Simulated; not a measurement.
# Tl6O7, PBE: a self-consistent calculation at fixed positions

Program: an electronic-structure code (development build), plane waves with its own PAW datasets. The system is an isolated atom, molecule or cluster in a periodic box.

## Input

Lengths are in Å, energies in eV and positions fractional. Keys for the starting density, mixing and convergence are left out.

```yaml
crystal:
  lattice:
    - [11.887686, 0.0, 0.0]
    - [0.0, 11.943286, 0.0]
    - [0.0, 0.0, 12.699596]
  atoms:
    - { symbol: Tl, position: [0.455742939, 0.445850395, 0.324826357] }
    - { symbol: O, position: [0.445629689, 0.644513846, 0.275936176] }
    - { symbol: O, position: [0.649524248, 0.440461997, 0.291294007] }
    - { symbol: Tl, position: [0.299825606, 0.500388243, 0.546607437] }
    - { symbol: O, position: [0.294782167, 0.706590128, 0.501340308] }
    - { symbol: Tl, position: [0.50525893, 0.293409872, 0.545041229] }
    - { symbol: Tl, position: [0.500052905, 0.695874963, 0.456193508] }
    - { symbol: O, position: [0.501206714, 0.497189158, 0.506193964] }
    - { symbol: Tl, position: [0.694083074, 0.498070884, 0.462328749] }
    - { symbol: O, position: [0.705217833, 0.299024362, 0.508896577] }
    - { symbol: O, position: [0.345094653, 0.557532844, 0.722110653] }
    - { symbol: Tl, position: [0.549433599, 0.552652003, 0.688197497] }
    - { symbol: O, position: [0.549164394, 0.354545265, 0.724063824] }
kpoints:
  mp_grid: { grid: [1, 1, 1], shift: [0.0, 0.0, 0.0] }
magnetization:
  spin_polarized: false
scf:
  occupations: { method: fermi_dirac }
  lower_state_search: "off"
hamiltonian:
  pseudopotentials: { kind: paw }
  xc: pbe
basis:
  ecutwfc: 420
```

## Result

- Free energy: -72613.6605 eV per cell, -5585.6662 eV per atom (its zero depends on the PAW datasets)
- Energy extrapolated to zero smearing: -72613.2016 eV per cell
- Valence electrons: 120
- k-points at the start of the run: 1
- Spin: not polarised

Electrons near each atom are the smooth valence density's integral over a sphere (radii in Å: Tl 1.40, O 0.95). The spheres may overlap, only waves up to 11 Å⁻¹ are summed, and the values aren't ionic charges.

| Atom | Electrons |
|---|---|
| Tl 1 | 11.14 |
| O 2 | 5.28 |
| O 3 | 5.33 |
| Tl 4 | 11.12 |
| O 5 | 5.26 |
| Tl 6 | 11.13 |
| Tl 7 | 11.12 |
| O 8 | 5.58 |
| Tl 9 | 11.15 |
| O 10 | 5.29 |
| O 11 | 5.29 |
| Tl 12 | 11.12 |
| O 13 | 5.29 |

Long-wave Fourier components of the smooth valence density, as its integral over the cell times exp(-iG·r), in electrons:

| h k l | d, Å | Re | Im |
|---|---|---|---|
| 0 0 1 | 12.700 | -80.0 | 1.91 |
| 0 1 0 | 11.943 | -83.0 | -0.61 |
| 1 0 0 | 11.888 | -83.5 | 0.36 |
| 0 1 1 | 8.700 | 56.0 | -0.43 |
| 0 1 -1 | 8.700 | 46.8 | 2.18 |
| 1 0 1 | 8.679 | 56.7 | -1.44 |
| 1 0 -1 | 8.679 | 46.6 | 0.10 |
| 1 1 0 | 8.425 | 71.9 | 0.35 |
| 1 -1 0 | 8.425 | 39.9 | -0.95 |
| 1 1 1 | 7.021 | -55.0 | 0.41 |
| 1 1 -1 | 7.021 | -30.7 | -0.76 |
| 1 -1 1 | 7.021 | -20.1 | 1.56 |
| 1 -1 -1 | 7.021 | -19.2 | 1.12 |
| 0 0 2 | 6.350 | 18.9 | -0.34 |

This state isn't known to be the ground state.
